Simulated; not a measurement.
# RhLa2In7, PBE: a self-consistent calculation at fixed positions

Program: an electronic-structure code (development build), plane waves with its own PAW datasets. The cell is a crystal's, with a point defect. It was generated, and needn't be a real material.

## Input

Lengths are in Å, energies in eV and positions fractional. Keys for the starting density, mixing and convergence are left out.

```yaml
crystal:
  lattice:
    - [4.61634, 0.05834, 0.102943]
    - [0.05834, 4.808824, 0.056757]
    - [0.270482, 0.149128, 12.650248]
  atoms:
    - { symbol: Rh, position: [0.968258, 0.04147, 7.3e-05] }
    - { symbol: La, position: [0.977763, 0.029463, 0.327384] }
    - { symbol: La, position: [0.035182, 0.005419, 0.695479] }
    - { symbol: In, position: [0.509787, 0.986481, 0.494428] }
    - { symbol: In, position: [0.979541, 0.447185, 0.498957] }
    - { symbol: In, position: [0.540096, 0.984279, 0.119773] }
    - { symbol: In, position: [0.990508, 0.461161, 0.102698] }
    - { symbol: In, position: [0.499318, 0.008436, 0.890937] }
    - { symbol: In, position: [0.998132, 0.487693, 0.890965] }
    - { symbol: In, position: [0.506017, 0.488901, 0.6988] }
kpoints:
  mp_grid: { grid: [4, 4, 2], shift: [0.0, 0.5, 0.0] }
magnetization:
  spin_polarized: false
scf:
  occupations: { method: fermi_dirac }
  lower_state_search: "off"
hamiltonian:
  pseudopotentials: { kind: paw }
  xc: pbe
basis:
  ecutwfc: 420
```

## Result

- Free energy: -58089.9044 eV per cell, -5808.9904 eV per atom (its zero depends on the PAW datasets)
- Energy extrapolated to zero smearing: -58089.8049 eV per cell
- Valence electrons: 130
- k-points at the start of the run: 16
- Spin: not polarised

Electrons near each atom are the smooth valence density's integral over a sphere (radii in Å: Rh 1.40, La 1.40, In 1.40). The spheres may overlap, only waves up to 11 Å⁻¹ are summed, and the values aren't ionic charges.

| Atom | Electrons |
|---|---|
| Rh 1 | 16.53 |
| La 2 | 8.22 |
| La 3 | 8.25 |
| In 4 | 11.50 |
| In 5 | 11.48 |
| In 6 | 11.55 |
| In 7 | 11.59 |
| In 8 | 11.53 |
| In 9 | 11.58 |
| In 10 | 11.45 |

Long-wave Fourier components of the smooth valence density, as its integral over the cell times exp(-iG·r), in electrons:

| h k l | d, Å | Re | Im |
|---|---|---|---|
| 0 0 1 | 12.639 | 17.8 | 11.7 |
| 0 0 2 | 6.319 | 25.7 | -4.20 |
| 0 1 0 | 4.807 | 18.3 | -11.2 |
| 1 0 0 | 4.612 | 17.3 | 7.67 |
| 0 1 1 | 4.527 | 10.1 | -12.6 |
| 0 1 -1 | 4.459 | 10.3 | 7.56 |
| 1 0 1 | 4.394 | 16.1 | -4.95 |
| 1 0 -1 | 4.274 | 8.50 | 11.0 |
| 0 0 3 | 4.213 | -4.77 | -8.73 |
| 0 1 2 | 3.869 | 11.1 | 1.35 |
| 1 0 2 | 3.805 | 15.8 | 10.9 |
| 0 1 -2 | 3.784 | 10.5 | -11.4 |
| 1 0 -2 | 3.651 | 12.8 | -1.14 |
| 1 1 0 | 3.369 | -19.1 | -7.32 |

This state isn't known to be the ground state.
